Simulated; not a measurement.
# Eu2Cl4, PBE: a self-consistent calculation at fixed positions

Program: an electronic-structure code (development build), plane waves with its own PAW datasets. The cell is a known structure type with other elements put in, at an estimated volume. It was generated, and needn't be a real material.

## Input

Lengths are in Å, energies in eV and positions fractional. Keys for the starting density, mixing and convergence are left out.

```yaml
crystal:
  lattice:
    - [3.49353441, 3.49353441, 0.0]
    - [-3.49353441, 3.49353441, 0.0]
    - [0.0, 0.0, 6.98706883]
  atoms:
    - { symbol: Eu, position: [0.0, 0.0, 0.0], spin: 7.0 }
    - { symbol: Eu, position: [0.5, 0.5, 0.5], spin: 7.0 }
    - { symbol: Cl, position: [0.5, 0.0, 0.25] }
    - { symbol: Cl, position: [0.0, 0.5, 0.75] }
    - { symbol: Cl, position: [0.5, 0.0, 0.75] }
    - { symbol: Cl, position: [0.0, 0.5, 0.25] }
kpoints:
  mp_grid: { grid: [4, 4, 3], shift: [0.5, 0.5, 0.0] }
magnetization:
  spin_polarized: true
scf:
  occupations: { method: fermi_dirac, width: 0.0146 }
hamiltonian:
  pseudopotentials: { kind: paw }
  xc: pbe
basis:
  ecutwfc: 420
```

## Result

- Free energy: -21865.2752 eV per cell, -3644.2125 eV per atom (its zero depends on the PAW datasets)
- Energy extrapolated to zero smearing: -21865.2752 eV per cell
- Valence electrons: 62
- k-points at the start of the run: 6
- Spin: collinear
- Total spin moment of the cell: about 14.0 μB

Electrons near each atom are the smooth valence density's integral over a sphere (radii in Å: Eu 1.40, Cl 1.28). The spheres may overlap, only waves up to 11 Å⁻¹ are summed, and the values aren't ionic charges. The spin moments are the program's own, from other spheres that don't overlap.

| Atom | Electrons | Spin moment, μB |
|---|---|---|
| Eu 1 | 14.77 | 6.88 |
| Eu 2 | 14.77 | 6.88 |
| Cl 3 | 6.25 | -0.01 |
| Cl 4 | 6.25 | -0.01 |
| Cl 5 | 6.25 | -0.01 |
| Cl 6 | 6.25 | -0.01 |

Long-wave Fourier components of the smooth valence density, as the integral over the cell of the density times exp(-iG·r), in electrons:

| h k l | d, Å | Re | Im |
|---|---|---|---|
| 0 1 1 | 4.034 | 24.1 | 0.00 |
| 0 1 -1 | 4.034 | 24.1 | 0.00 |
| 1 0 1 | 4.034 | 24.1 | 0.00 |
| 1 0 -1 | 4.034 | 24.1 | 0.00 |
| 0 0 2 | 3.494 | 4.84 | 0.00 |
| 1 1 0 | 3.494 | 4.84 | 0.00 |
| 1 -1 0 | 3.494 | 4.84 | 0.00 |
| 1 1 2 | 2.470 | 26.3 | 0.00 |
| 1 1 -2 | 2.470 | 26.3 | 0.00 |
| 1 -1 2 | 2.470 | 26.3 | 0.00 |
| 1 -1 -2 | 2.470 | 26.3 | 0.00 |
| 0 2 0 | 2.470 | 26.3 | 0.00 |
| 2 0 0 | 2.470 | 26.3 | 0.00 |
| 0 1 3 | 2.107 | 13.2 | 0.00 |

This state isn't known to be the ground state.
